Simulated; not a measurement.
# C4Pt2Rb4, PBE: a self-consistent calculation at fixed positions

Program: an electronic-structure code (development build), plane waves with its own PAW datasets. The cell is strained, with displaced atoms. It was generated, and needn't be a real material.

## Input

Lengths are in Å, energies in eV and positions fractional. Keys for the starting density, mixing and convergence are left out.

```yaml
crystal:
  lattice:
    - [5.508477, -0.043335, -0.0088]
    - [-2.791768, 4.777232, -0.011453]
    - [-0.017127, -0.035626, 10.755758]
  atoms:
    - { symbol: C, position: [0.981027, 0.001993, 0.191739] }
    - { symbol: C, position: [0.007848, 0.987171, 0.697268] }
    - { symbol: C, position: [0.997313, 0.96623, 0.300232] }
    - { symbol: C, position: [0.972733, 0.978716, 0.820583] }
    - { symbol: Pt, position: [0.989343, 0.999497, 0.003155] }
    - { symbol: Pt, position: [0.034214, 0.038552, 0.51559] }
    - { symbol: Rb, position: [0.349803, 0.677533, 0.15202] }
    - { symbol: Rb, position: [0.347938, 0.66863, 0.648018] }
    - { symbol: Rb, position: [0.643032, 0.297453, 0.381432] }
    - { symbol: Rb, position: [0.659558, 0.317706, 0.852415] }
kpoints:
  mp_grid: { grid: [4, 4, 2], shift: [0.5, 0.5, 0.5] }
magnetization:
  spin_polarized: false
scf:
  occupations: { method: cold, width: 0.0178 }
  lower_state_search: "off"
hamiltonian:
  pseudopotentials: { kind: paw }
  xc: pbe
basis:
  ecutwfc: 420
```

## Result

- Free energy: -39118.6400 eV per cell, -3911.8640 eV per atom (its zero depends on the PAW datasets)
- Energy extrapolated to zero smearing: -39118.6400 eV per cell
- Valence electrons: 88
- k-points at the start of the run: 16
- Spin: not polarised

Electrons near each atom are the smooth valence density's integral over a sphere (radii in Å: C 1.06, Pt 1.40, Rb 1.40). The spheres may overlap, only waves up to 11 Å⁻¹ are summed, and the values aren't ionic charges.

| Atom | Electrons |
|---|---|
| C 1 | 4.46 |
| C 2 | 4.14 |
| C 3 | 4.32 |
| C 4 | 4.16 |
| Pt 5 | 17.20 |
| Pt 6 | 17.03 |
| Rb 7 | 7.46 |
| Rb 8 | 7.47 |
| Rb 9 | 7.47 |
| Rb 10 | 7.46 |

Long-wave Fourier components of the smooth valence density, as its integral over the cell times exp(-iG·r), in electrons:

| h k l | d, Å | Re | Im |
|---|---|---|---|
| 0 0 1 | 10.755 | -0.61 | 2.11 |
| 0 0 2 | 5.378 | 14.7 | -2.95 |
| 1 -1 0 | 4.799 | 30.0 | 1.61 |
| 0 1 0 | 4.755 | 31.8 | -2.74 |
| 1 0 0 | 4.734 | 27.6 | -1.32 |
| 1 -1 1 | 4.384 | 1.66 | 2.41 |
| 1 -1 -1 | 4.382 | 0.25 | 0.57 |
| 0 1 -1 | 4.360 | -0.03 | 4.26 |
| 1 0 -1 | 4.343 | 2.13 | 3.15 |
| 0 1 1 | 4.338 | 2.01 | 4.19 |
| 1 0 1 | 4.323 | 1.10 | 4.96 |
| 0 0 3 | 3.585 | -1.78 | 1.84 |
| 1 -1 2 | 3.582 | 36.0 | -4.31 |
| 1 -1 -2 | 3.580 | 1.29 | 3.47 |

This state isn't known to be the ground state.
